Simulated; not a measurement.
# PSn, r2SCAN: a self-consistent calculation at fixed positions

Program: an electronic-structure code (development build), plane waves with its own PAW datasets. The cell is a crystal's, with a point defect. It was generated, and needn't be a real material.

## Input

Lengths are in Å, energies in eV and positions fractional. Keys for the starting density, mixing and convergence are left out.

```yaml
crystal:
  lattice:
    - [-0.099366, 3.842036, -0.010001]
    - [3.751101, -0.099366, 0.018816]
    - [1.811223, 1.879118, -2.924877]
  atoms:
    - { symbol: P, position: [0.967189, 0.013214, 0.06524] }
    - { symbol: Sn, position: [0.521066, 0.499551, 0.109938] }
kpoints:
  mp_grid: { grid: [6, 6, 6], shift: [0.5, 0.0, 0.5] }
magnetization:
  spin_polarized: false
scf:
  occupations: { method: fermi_dirac }
  lower_state_search: "off"
hamiltonian:
  pseudopotentials: { kind: paw }
  xc: r2scan
basis:
  ecutwfc: 500
```

## Result

- Free energy: -6797.4808 eV per cell, -3398.7404 eV per atom (its zero depends on the PAW datasets)
- Energy extrapolated to zero smearing: -6797.4696 eV per cell
- Valence electrons: 19
- k-points at the start of the run: 108
- Spin: not polarised

Electrons near each atom are the smooth valence density's integral over a sphere (radii in Å: P 1.39, Sn 1.40). The spheres may overlap, only waves up to 11 Å⁻¹ are summed, and the values aren't ionic charges.

| Atom | Electrons |
|---|---|
| P 1 | 4.62 |
| Sn 2 | 12.28 |

Long-wave Fourier components of the smooth valence density, as the integral over the cell of the density times exp(-iG·r), in electrons:

| h k l | d, Å | Re | Im |
|---|---|---|---|
| 1 0 1 | 3.218 | -3.83 | 5.89 |
| 1 0 0 | 3.203 | -6.47 | 1.55 |
| 0 1 0 | 3.171 | -6.47 | -0.20 |
| 0 1 1 | 3.143 | -4.77 | 4.42 |
| 0 0 1 | 2.929 | 7.70 | -5.74 |
| 1 -1 0 | 2.754 | 8.85 | -0.57 |
| 1 1 1 | 2.614 | 6.10 | -5.55 |
| 1 -1 1 | 2.017 | 3.90 | -3.94 |
| 1 -1 -1 | 1.996 | 4.65 | 2.94 |
| 1 1 0 | 1.954 | 5.22 | -0.62 |
| 1 1 2 | 1.947 | 0.45 | -5.16 |
| 2 0 1 | 1.919 | 2.98 | -4.01 |
| 0 2 1 | 1.874 | 3.74 | -3.05 |
| 1 0 2 | 1.744 | -0.25 | 4.36 |

This state isn't known to be the ground state.
